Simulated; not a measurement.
# La2Zn8, HSE06: a self-consistent calculation at fixed positions

Program: an electronic-structure code (development build), plane waves with its own PAW datasets. The cell is strained, with displaced atoms. It was generated, and needn't be a real material.

## Input

Lengths are in Å, energies in eV and positions fractional. Keys for the starting density, mixing and convergence are left out.

```yaml
crystal:
  lattice:
    - [3.167355, 5.145928, -0.023029]
    - [3.189795, -5.159725, 0.001097]
    - [0.021177, 0.014323, -6.133544]
  atoms:
    - { symbol: La, position: [0.757383, 0.250664, 0.78117] }
    - { symbol: La, position: [0.293071, 0.719818, 0.256681] }
    - { symbol: Zn, position: [0.195521, 0.845441, 0.743993] }
    - { symbol: Zn, position: [0.900164, 0.191314, 0.242278] }
    - { symbol: Zn, position: [0.410065, 0.61735, 0.757748] }
    - { symbol: Zn, position: [0.542319, 0.315345, 0.231586] }
    - { symbol: Zn, position: [0.226803, 0.241631, 0.016645] }
    - { symbol: Zn, position: [0.811892, 0.848084, 0.467351] }
    - { symbol: Zn, position: [0.762646, 0.786413, 0.003631] }
    - { symbol: Zn, position: [0.242566, 0.250284, 0.52343] }
kpoints:
  mp_grid: { grid: [2, 2, 2], shift: [0, 0, 0] }
magnetization:
  spin_polarized: false
scf:
  occupations: { method: fermi_dirac, width: 0.0247 }
hamiltonian:
  pseudopotentials: { kind: paw }
  xc: hse06
basis:
  ecutwfc: 420
```

## Result

The hybrid ran on the mesh above. Its free energy and density were then corrected to a 4×4×3 mesh, by adding the change that a PBE run showed between the two meshes.

- Free energy: -39062.4533 eV per cell, -3906.2453 eV per atom (its zero depends on the PAW datasets)
- Valence electrons: 118
- k-points at the start of the run: 8
- Spin: not polarised

Electrons near each atom are the smooth valence density's integral over a sphere (radii in Å: La 1.40, Zn 1.40). The spheres may overlap, only waves up to 11 Å⁻¹ are summed, and the values aren't ionic charges.

| Atom | Electrons |
|---|---|
| La 1 | 8.15 |
| La 2 | 8.20 |
| Zn 3 | 11.28 |
| Zn 4 | 11.58 |
| Zn 5 | 11.49 |
| Zn 6 | 11.42 |
| Zn 7 | 11.52 |
| Zn 8 | 11.20 |
| Zn 9 | 11.22 |
| Zn 10 | 11.38 |

Long-wave Fourier components of the smooth valence density, as its integral over the cell times exp(-iG·r), in electrons:

| h k l | d, Å | Re | Im |
|---|---|---|---|
| 0 0 1 | 6.133 | 3.49 | -2.10 |
| 0 1 0 | 5.421 | 5.32 | -6.11 |
| 1 0 0 | 5.400 | -1.88 | -7.14 |
| 1 -1 0 | 5.153 | 22.7 | 10.5 |
| 1 0 1 | 4.070 | 10.5 | 0.55 |
| 0 1 1 | 4.069 | -22.1 | -2.71 |
| 0 1 -1 | 4.055 | 15.0 | 0.30 |
| 1 0 -1 | 4.036 | -16.5 | 5.50 |
| 1 -1 1 | 3.954 | 1.01 | -4.47 |
| 1 -1 -1 | 3.936 | -1.41 | 3.99 |
| 1 1 0 | 3.179 | 8.02 | 5.66 |
| 0 0 2 | 3.067 | -8.63 | -2.01 |
| 1 -2 0 | 3.028 | 5.05 | 0.66 |
| 2 -1 0 | 3.017 | -5.33 | 7.33 |

This state isn't known to be the ground state.
